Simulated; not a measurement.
# BiAgCs2Br6, r2SCAN with spin-orbit coupling: a self-consistent calculation at fixed positions

Program: an electronic-structure code (development build), plane waves with its own PAW datasets. The cell is strained, with displaced atoms. It was generated, and needn't be a real material.

## Input

Lengths are in Å, energies in eV and positions fractional. Keys for the starting density, mixing and convergence are left out.

```yaml
crystal:
  lattice:
    - [-0.023657, 5.662589, 5.635585]
    - [5.485572, 0.058444, 5.553484]
    - [5.408394, 5.50331, 0.135623]
  atoms:
    - { symbol: Bi, position: [0.016187, 0.001241, 0.987338] }
    - { symbol: Ag, position: [0.528958, 0.501462, 0.500054] }
    - { symbol: Cs, position: [0.259217, 0.232601, 0.260852] }
    - { symbol: Cs, position: [0.753382, 0.738774, 0.740412] }
    - { symbol: Br, position: [0.246503, 0.752048, 0.259751] }
    - { symbol: Br, position: [0.264555, 0.736881, 0.71364] }
    - { symbol: Br, position: [0.762616, 0.273798, 0.729261] }
    - { symbol: Br, position: [0.748901, 0.23032, 0.244804] }
    - { symbol: Br, position: [0.275645, 0.225891, 0.766747] }
    - { symbol: Br, position: [0.796864, 0.738021, 0.237883] }
kpoints:
  mp_grid: { grid: [3, 3, 3], shift: [0.5, 0.5, 0.0] }
magnetization:
  noncollinear: true
  spin_orbit: true
scf:
  occupations: { method: cold, width: 0.0313 }
hamiltonian:
  pseudopotentials: { kind: paw_fr }
  xc: r2scan
basis:
  ecutwfc: 500
```

## Result

- Free energy: -48068.3722 eV per cell, -4806.8372 eV per atom (its zero depends on the PAW datasets)
- Energy extrapolated to zero smearing: -48068.3722 eV per cell
- Valence electrons: 94
- k-points at the start of the run: 14
- Spin: spinor wavefunctions, with every site's spin moment under 0.01 μB

Electrons near each atom are the smooth valence density's integral over a sphere (radii in Å: Bi 1.40, Ag 1.40, Cs 1.40, Br 1.40). The spheres may overlap, only waves up to 11 Å⁻¹ are summed, and the values aren't ionic charges.

| Atom | Electrons |
|---|---|
| Bi 1 | 12.75 |
| Ag 2 | 18.02 |
| Cs 3 | 6.67 |
| Cs 4 | 6.67 |
| Br 5 | 6.12 |
| Br 6 | 6.18 |
| Br 7 | 6.17 |
| Br 8 | 6.14 |
| Br 9 | 6.14 |
| Br 10 | 6.17 |

Long-wave Fourier components of the smooth valence density, as its integral over the cell times exp(-iG·r), in electrons:

| h k l | d, Å | Re | Im |
|---|---|---|---|
| 1 0 0 | 6.465 | -3.83 | 1.61 |
| 1 1 1 | 6.429 | -3.32 | 2.85 |
| 0 1 0 | 6.341 | -4.45 | 0.27 |
| 0 0 1 | 6.223 | -6.69 | 0.83 |
| 1 0 1 | 5.550 | 26.4 | -4.47 |
| 1 1 0 | 5.523 | 26.5 | -4.36 |
| 0 1 1 | 5.458 | 27.2 | -2.32 |
| 2 1 1 | 3.994 | 24.8 | -1.49 |
| 1 -1 0 | 3.928 | 24.4 | -6.68 |
| 1 2 1 | 3.902 | 24.9 | -5.70 |
| 1 0 -1 | 3.862 | 24.9 | -2.07 |
| 1 1 2 | 3.856 | 24.9 | -5.40 |
| 0 1 -1 | 3.840 | 24.9 | -0.48 |
| 2 0 1 | 3.391 | -3.09 | 3.57 |

This state isn't known to be the ground state.
